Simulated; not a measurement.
# Ce2Cu3Si4, a composed functional: a self-consistent calculation at fixed positions

Program: an electronic-structure code (development build), plane waves with its own PAW datasets. The cell is a crystal's, with a point defect. It was generated, and needn't be a real material.

## Input

Lengths are in Å, energies in eV and positions fractional. Keys for the starting density, mixing and convergence are left out.

```yaml
crystal:
  lattice:
    - [-2.074665, 2.004043, 5.037796]
    - [4.107888, 0.067797, -0.045106]
    - [2.210259, 6.303191, -5.101991]
  atoms:
    - { symbol: Ce, position: [0.010656, 0.003508, 0.998848] }
    - { symbol: Ce, position: [0.495906, 0.999083, 0.500742] }
    - { symbol: Cu, position: [0.119298, 0.256663, 0.620355] }
    - { symbol: Cu, position: [0.376955, 0.759907, 0.875308] }
    - { symbol: Cu, position: [0.88259, 0.749542, 0.374157] }
    - { symbol: Si, position: [0.065931, 0.382255, 0.305818] }
    - { symbol: Si, position: [0.566454, 0.397747, 0.802292] }
    - { symbol: Si, position: [0.425402, 0.615157, 0.194693] }
    - { symbol: Si, position: [0.935482, 0.624546, 0.691643] }
kpoints:
  mp_grid: { grid: [4, 5, 3], shift: [0.5, 0.5, 0.0] }
magnetization:
  spin_polarized: false
scf:
  occupations: { method: fermi_dirac }
  lower_state_search: standard
hamiltonian:
  pseudopotentials: { kind: paw }
  xc: { exchange: r2scan, correlation: pbesol }
basis:
  ecutwfc: 500
```

## Result

- Free energy: -35677.1513 eV per cell, -3964.1279 eV per atom (its zero depends on the PAW datasets)
- Energy extrapolated to zero smearing: -35677.0035 eV per cell
- Valence electrons: 97
- k-points at the start of the run: 30
- Spin: not polarised

Electrons near each atom are the smooth valence density's integral over a sphere (radii in Å: Ce 1.40, Cu 1.40, Si 1.40). The spheres may overlap, only waves up to 11 Å⁻¹ are summed, and the values aren't ionic charges.

| Atom | Electrons |
|---|---|
| Ce 1 | 9.26 |
| Ce 2 | 9.28 |
| Cu 3 | 18.77 |
| Cu 4 | 18.72 |
| Cu 5 | 18.73 |
| Si 6 | 3.51 |
| Si 7 | 3.49 |
| Si 8 | 3.39 |
| Si 9 | 3.58 |

Long-wave Fourier components of the smooth valence density, as its integral over the cell times exp(-iG·r), in electrons:

| h k l | d, Å | Re | Im |
|---|---|---|---|
| 0 0 1 | 7.716 | -13.2 | 12.4 |
| 1 0 0 | 5.180 | 13.0 | -13.1 |
| 1 0 -1 | 5.030 | -34.2 | 0.62 |
| 0 0 2 | 3.858 | 7.78 | 16.0 |
| 1 -1 -1 | 3.830 | 8.14 | 15.6 |
| 1 0 1 | 3.818 | 5.45 | -16.3 |
| 0 1 0 | 3.773 | 7.24 | 16.0 |
| 0 1 1 | 3.649 | 11.9 | 11.6 |
| 1 0 -2 | 3.643 | 10.8 | 9.70 |
| 1 -1 0 | 3.583 | 9.17 | 10.4 |
| 1 -1 -2 | 3.296 | -12.2 | 11.2 |
| 0 1 -1 | 3.178 | -9.03 | 10.5 |
| 0 1 2 | 2.968 | -30.7 | 0.42 |
| 1 -1 1 | 2.873 | -31.1 | -1.48 |

This state isn't known to be the ground state.
